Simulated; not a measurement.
# Sc2As4, r2SCAN: a self-consistent calculation at fixed positions

Program: an electronic-structure code (development build), plane waves with its own PAW datasets. The cell is a known structure type with other elements put in, then strained and with its atoms displaced. It was generated, and needn't be a real material.

## Input

Lengths are in Å, energies in eV and positions fractional. Keys for the starting density, mixing and convergence are left out.

```yaml
crystal:
  lattice:
    - [0.027943, 4.071574, 4.049159]
    - [4.03946, 0.015794, 4.061308]
    - [4.031479, 4.075743, 0.023775]
  atoms:
    - { symbol: Sc, position: [0.030479, 0.971767, 0.041017] }
    - { symbol: Sc, position: [0.216686, 0.231276, 0.270412] }
    - { symbol: As, position: [0.61405, 0.582887, 0.641066] }
    - { symbol: As, position: [0.114524, 0.518547, 0.673236] }
    - { symbol: As, position: [0.57735, 0.664053, 0.103367] }
    - { symbol: As, position: [0.744804, 0.119343, 0.554675] }
kpoints:
  mp_grid: { grid: [4, 4, 4], shift: [0.0, 0.0, 0.5] }
magnetization:
  spin_polarized: false
scf:
  occupations: { method: methfessel_paxton, width: 0.0148 }
  lower_state_search: "off"
hamiltonian:
  pseudopotentials: { kind: paw }
  xc: r2scan
basis:
  ecutwfc: 500
```

## Result

- Free energy: -23740.1704 eV per cell, -3956.6951 eV per atom (its zero depends on the PAW datasets)
- Energy extrapolated to zero smearing: -23740.1704 eV per cell
- Valence electrons: 82
- k-points at the start of the run: 32
- Spin: not polarised

Electrons near each atom are the smooth valence density's integral over a sphere (radii in Å: Sc 1.40, As 1.40). The spheres may overlap, only waves up to 11 Å⁻¹ are summed, and the values aren't ionic charges.

| Atom | Electrons |
|---|---|
| Sc 1 | 9.35 |
| Sc 2 | 9.39 |
| As 3 | 13.93 |
| As 4 | 13.93 |
| As 5 | 13.92 |
| As 6 | 14.06 |

Long-wave Fourier components of the smooth valence density, as its integral over the cell times exp(-iG·r), in electrons:

| h k l | d, Å | Re | Im |
|---|---|---|---|
| 1 1 1 | 4.695 | -9.39 | -11.7 |
| 0 1 0 | 4.671 | -11.2 | 2.98 |
| 0 0 1 | 4.658 | -8.56 | 6.99 |
| 1 0 0 | 4.652 | -1.48 | 8.46 |
| 1 0 1 | 4.066 | -7.00 | -4.94 |
| 1 1 0 | 4.043 | 4.79 | -8.04 |
| 0 1 1 | 4.021 | 1.97 | -0.96 |
| 2 1 1 | 2.871 | 6.44 | -11.7 |
| 1 1 2 | 2.866 | 11.4 | -4.20 |
| 1 2 1 | 2.864 | 7.59 | 7.06 |
| 0 1 -1 | 2.863 | 7.74 | 23.0 |
| 1 -1 0 | 2.852 | 14.6 | 14.1 |
| 1 0 -1 | 2.839 | 5.93 | -10.1 |
| 2 1 2 | 2.455 | 26.5 | -11.0 |

This state isn't known to be the ground state.
